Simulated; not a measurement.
# Os3Hf3, a composed functional: a self-consistent calculation at fixed positions

Program: an electronic-structure code (development build), plane waves with its own PAW datasets. The cell is a slab in vacuum. It was generated, and needn't be a real material.

## Input

Lengths are in Å, energies in eV and positions fractional. Keys for the starting density, mixing and convergence are left out.

```yaml
crystal:
  lattice:
    - [3.207869, 0.0, 0.0]
    - [0.12388, -3.207938, 0.0]
    - [0.0, 0.0, 25.48157486]
  atoms:
    - { symbol: Os, position: [0.512794, 0.440858, 0.33357436] }
    - { symbol: Os, position: [0.512309, 0.452001, 0.46065615] }
    - { symbol: Os, position: [0.416453, 0.409259, 0.58731343] }
    - { symbol: Hf, position: [0.002608, 0.957307, 0.39515121] }
    - { symbol: Hf, position: [0.001195, 0.933431, 0.53278479] }
    - { symbol: Hf, position: [0.934909, 0.835083, 0.66642564] }
kpoints:
  mp_grid: { grid: [6, 6, 1], shift: [0.5, 0.0, 0.0] }
magnetization:
  spin_polarized: false
scf:
  occupations: { method: gaussian, width: 0.0768 }
  lower_state_search: "off"
hamiltonian:
  pseudopotentials: { kind: paw }
  xc: { exchange: r2scan, correlation: pbesol }
efield:
  axis: 3
  dipole_correction: true
basis:
  ecutwfc: 500
```

## Result

- Free energy: -81464.5935 eV per cell, -13577.4322 eV per atom (its zero depends on the PAW datasets)
- Energy extrapolated to zero smearing: -81464.5851 eV per cell
- Valence electrons: 126
- k-points at the start of the run: 18
- Spin: not polarised

Electrons near each atom are the smooth valence density's integral over a sphere (radii in Å: Os 1.40, Hf 1.40). The spheres may overlap, only waves up to 11 Å⁻¹ are summed, and the values aren't ionic charges.

| Atom | Electrons |
|---|---|
| Os 1 | 14.72 |
| Os 2 | 14.87 |
| Os 3 | 15.04 |
| Hf 4 | 24.23 |
| Hf 5 | 24.38 |
| Hf 6 | 23.75 |

Long-wave Fourier components of the smooth valence density, as its integral over the cell times exp(-iG·r), in electrons:

| h k l | d, Å | Re | Im |
|---|---|---|---|
| 0 0 1 | 25.482 | -95.5 | 2.47 |
| 0 0 2 | 12.741 | 30.0 | -0.54 |
| 0 0 3 | 8.494 | 19.1 | -3.50 |
| 0 0 4 | 6.370 | -24.1 | 2.52 |
| 0 0 5 | 5.096 | 1.07 | 7.28 |
| 0 0 6 | 4.247 | 14.5 | -21.0 |
| 0 0 7 | 3.640 | -6.29 | 28.4 |
| 0 1 0 | 3.208 | 16.8 | 15.9 |
| 1 0 0 | 3.205 | 25.0 | 3.28 |
| 0 0 8 | 3.185 | -12.1 | -22.6 |
| 0 1 1 | 3.183 | -26.9 | -3.53 |
| 0 1 -1 | 3.183 | -1.34 | -15.9 |
| 1 0 1 | 3.180 | -21.8 | 12.9 |
| 1 0 -1 | 3.180 | -16.1 | -13.2 |

This state isn't known to be the ground state.
